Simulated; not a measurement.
# In2S8As2, a composed functional: a self-consistent calculation at fixed positions

Program: an electronic-structure code (development build), plane waves with its own PAW datasets. The cell is a known structure type with other elements put in, then strained and with its atoms displaced. It was generated, and needn't be a real material.

## Input

Lengths are in Å, energies in eV and positions fractional. Keys for the starting density, mixing and convergence are left out.

```yaml
crystal:
  lattice:
    - [5.882451, 0.028284, 0.004733]
    - [0.028586, 5.904971, 0.050507]
    - [0.007635, 0.080615, 9.544986]
  atoms:
    - { symbol: In, position: [0.486727, 0.961756, 0.498454] }
    - { symbol: S, position: [0.220576, 0.245923, 0.113704] }
    - { symbol: S, position: [0.792397, 0.739515, 0.119568] }
    - { symbol: S, position: [0.21962, 0.733611, 0.889987] }
    - { symbol: S, position: [0.810725, 0.230232, 0.883015] }
    - { symbol: In, position: [0.994693, 0.975159, 0.000627] }
    - { symbol: S, position: [0.728229, 0.804515, 0.634119] }
    - { symbol: S, position: [0.28203, 0.189617, 0.630156] }
    - { symbol: S, position: [0.752068, 0.179596, 0.374313] }
    - { symbol: S, position: [0.240495, 0.768224, 0.369457] }
    - { symbol: As, position: [0.018677, 0.504416, 0.997934] }
    - { symbol: As, position: [0.019827, 0.003765, 0.49684] }
kpoints:
  mp_grid: { grid: [3, 3, 2], shift: [0.5, 0.5, 0.5] }
magnetization:
  spin_polarized: false
scf:
  occupations: { method: gaussian, width: 0.0182 }
  lower_state_search: "off"
hamiltonian:
  pseudopotentials: { kind: paw }
  xc: { exchange: b88, correlation: pbe }
basis:
  ecutwfc: 420
```

## Result

- Free energy: -28208.2423 eV per cell, -2350.6869 eV per atom (its zero depends on the PAW datasets)
- Energy extrapolated to zero smearing: -28208.2423 eV per cell
- Valence electrons: 104
- k-points at the start of the run: 9
- Spin: not polarised

Electrons near each atom are the smooth valence density's integral over a sphere (radii in Å: In 1.40, S 1.32, As 1.40). The spheres may overlap, only waves up to 11 Å⁻¹ are summed, and the values aren't ionic charges.

| Atom | Electrons |
|---|---|
| In 1 | 12.36 |
| S 2 | 5.40 |
| S 3 | 5.51 |
| S 4 | 5.62 |
| S 5 | 5.48 |
| In 6 | 12.37 |
| S 7 | 5.45 |
| S 8 | 5.39 |
| S 9 | 5.40 |
| S 10 | 5.40 |
| As 11 | 14.59 |
| As 12 | 14.25 |

Long-wave Fourier components of the smooth valence density, as its integral over the cell times exp(-iG·r), in electrons:

| h k l | d, Å | Re | Im |
|---|---|---|---|
| 0 0 1 | 9.544 | 1.49 | -0.22 |
| 0 1 0 | 5.904 | 27.3 | 4.75 |
| 1 0 0 | 5.882 | 29.8 | -3.85 |
| 0 1 1 | 5.060 | -28.3 | -0.15 |
| 1 0 1 | 5.011 | 24.5 | -0.37 |
| 1 0 -1 | 5.004 | 24.9 | 1.78 |
| 0 1 -1 | 4.983 | -29.2 | -0.66 |
| 0 0 2 | 4.772 | 46.0 | 0.83 |
| 1 1 0 | 4.187 | -0.07 | 0.37 |
| 1 -1 0 | 4.147 | -0.33 | 1.75 |
| 1 1 1 | 3.853 | -4.12 | 5.76 |
| 1 -1 -1 | 3.819 | -3.38 | -0.22 |
| 1 1 -1 | 3.816 | -5.55 | 8.19 |
| 1 -1 1 | 3.788 | -4.52 | -0.14 |

This state isn't known to be the ground state.
